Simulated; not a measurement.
# Ag2Sb2, a composed functional: a self-consistent calculation at fixed positions

Program: an electronic-structure code (development build), plane waves with its own PAW datasets. The cell is a known structure type with other elements put in, at an estimated volume. It was generated, and needn't be a real material.

## Input

Lengths are in Å, energies in eV and positions fractional. Keys for the starting density, mixing and convergence are left out.

```yaml
crystal:
  lattice:
    - [2.195704, 3.803068, 0.0]
    - [-2.195704, 3.803068, 0.0]
    - [0.0, 0.0, 5.54875]
  atoms:
    - { symbol: Ag, position: [0.0, 0.0, 0.0] }
    - { symbol: Ag, position: [0.0, 0.0, 0.5] }
    - { symbol: Sb, position: [0.33333, 0.33334, 0.25] }
    - { symbol: Sb, position: [0.66666, 0.66667, 0.75] }
kpoints:
  mp_grid: { grid: [5, 5, 3], shift: [0.0, 0.0, 0.5] }
magnetization:
  spin_polarized: false
scf:
  occupations: { method: fermi_dirac }
  lower_state_search: "off"
hamiltonian:
  pseudopotentials: { kind: paw }
  xc: { exchange: rpw86, correlation: vwn5 }
basis:
  ecutwfc: 420
```

## Result

- Free energy: -28566.7441 eV per cell, -7141.6860 eV per atom (its zero depends on the PAW datasets)
- Energy extrapolated to zero smearing: -28566.7099 eV per cell
- Valence electrons: 68
- k-points at the start of the run: 10
- Spin: not polarised

Electrons near each atom are the smooth valence density's integral over a sphere (radii in Å: Ag 1.40, Sb 1.40). The spheres may overlap, only waves up to 11 Å⁻¹ are summed, and the values aren't ionic charges.

| Atom | Electrons |
|---|---|
| Ag 1 | 18.20 |
| Ag 2 | 18.20 |
| Sb 3 | 13.11 |
| Sb 4 | 13.11 |

Long-wave Fourier components of the smooth valence density, as its integral over the cell times exp(-iG·r), in electrons:

| h k l | d, Å | Re | Im |
|---|---|---|---|
| 0 1 0 | 3.803 | 18.6 | 0.00 |
| 1 0 0 | 3.803 | 18.6 | 0.00 |
| 1 1 0 | 3.803 | 18.6 | 0.00 |
| 0 1 1 | 3.137 | -16.0 | 0.00 |
| 0 1 -1 | 3.137 | 16.0 | 0.00 |
| 1 0 1 | 3.137 | -16.0 | 0.00 |
| 1 0 -1 | 3.137 | 16.0 | 0.00 |
| 1 1 1 | 3.137 | 16.0 | 0.00 |
| 1 1 -1 | 3.137 | -16.0 | 0.00 |
| 0 0 2 | 2.774 | 7.20 | 0.00 |
| 0 1 2 | 2.241 | 26.0 | 0.00 |
| 0 1 -2 | 2.241 | 26.0 | 0.00 |
| 1 0 2 | 2.241 | 26.0 | 0.00 |
| 1 0 -2 | 2.241 | 26.0 | 0.00 |

This state isn't known to be the ground state.
